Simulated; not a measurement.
# ThAu2In, PBE: a self-consistent calculation at fixed positions

Program: an electronic-structure code (development build), plane waves with its own PAW datasets. The cell is strained, with displaced atoms. It was generated, and needn't be a real material.

## Input

Lengths are in Å, energies in eV and positions fractional. Keys for the starting density, mixing and convergence are left out.

```yaml
crystal:
  lattice:
    - [-0.06652, 3.475802, 3.657636]
    - [3.329486, 0.088033, 3.503082]
    - [3.522357, 3.514119, -0.104837]
  atoms:
    - { symbol: Th, position: [0.507474, 0.479, 0.525817] }
    - { symbol: Au, position: [0.257289, 0.251103, 0.251421] }
    - { symbol: Au, position: [0.753812, 0.757978, 0.744494] }
    - { symbol: In, position: [0.982624, 0.996051, 0.008863] }
kpoints:
  mp_grid: { grid: [5, 5, 4], shift: [0.5, 0.5, 0.0] }
magnetization:
  spin_polarized: false
scf:
  occupations: { method: fermi_dirac }
  lower_state_search: "off"
hamiltonian:
  pseudopotentials: { kind: paw }
  xc: pbe
basis:
  ecutwfc: 420
```

## Result

- Free energy: -45132.3953 eV per cell, -11283.0988 eV per atom (its zero depends on the PAW datasets)
- Energy extrapolated to zero smearing: -45132.3642 eV per cell
- Valence electrons: 63
- k-points at the start of the run: 51
- Spin: not polarised

Electrons near each atom are the smooth valence density's integral over a sphere (radii in Å: Th 1.40, Au 1.40, In 1.40). The spheres may overlap, only waves up to 11 Å⁻¹ are summed, and the values aren't ionic charges.

| Atom | Electrons |
|---|---|
| Th 1 | 8.61 |
| Au 2 | 17.97 |
| Au 3 | 17.99 |
| In 4 | 11.52 |

Long-wave Fourier components of the smooth valence density, as its integral over the cell times exp(-iG·r), in electrons:

| h k l | d, Å | Re | Im |
|---|---|---|---|
| 0 0 1 | 4.182 | 2.56 | 0.51 |
| 1 0 0 | 4.116 | 2.81 | 1.34 |
| 1 1 1 | 4.024 | 3.55 | 1.20 |
| 0 1 0 | 3.887 | 4.00 | -0.58 |
| 1 1 0 | 3.625 | -13.0 | 3.35 |
| 0 1 1 | 3.451 | -12.8 | 0.01 |
| 1 0 1 | 3.449 | -12.9 | -0.02 |
| 1 0 -1 | 2.596 | 29.4 | 0.41 |
| 2 1 1 | 2.519 | 28.1 | -0.79 |
| 1 1 2 | 2.486 | 27.7 | -1.14 |
| 0 1 -1 | 2.479 | 27.6 | 0.36 |
| 1 2 1 | 2.412 | 26.6 | -0.74 |
| 1 -1 0 | 2.395 | 26.3 | 0.03 |
| 2 1 0 | 2.214 | 3.64 | 1.24 |

This state isn't known to be the ground state.
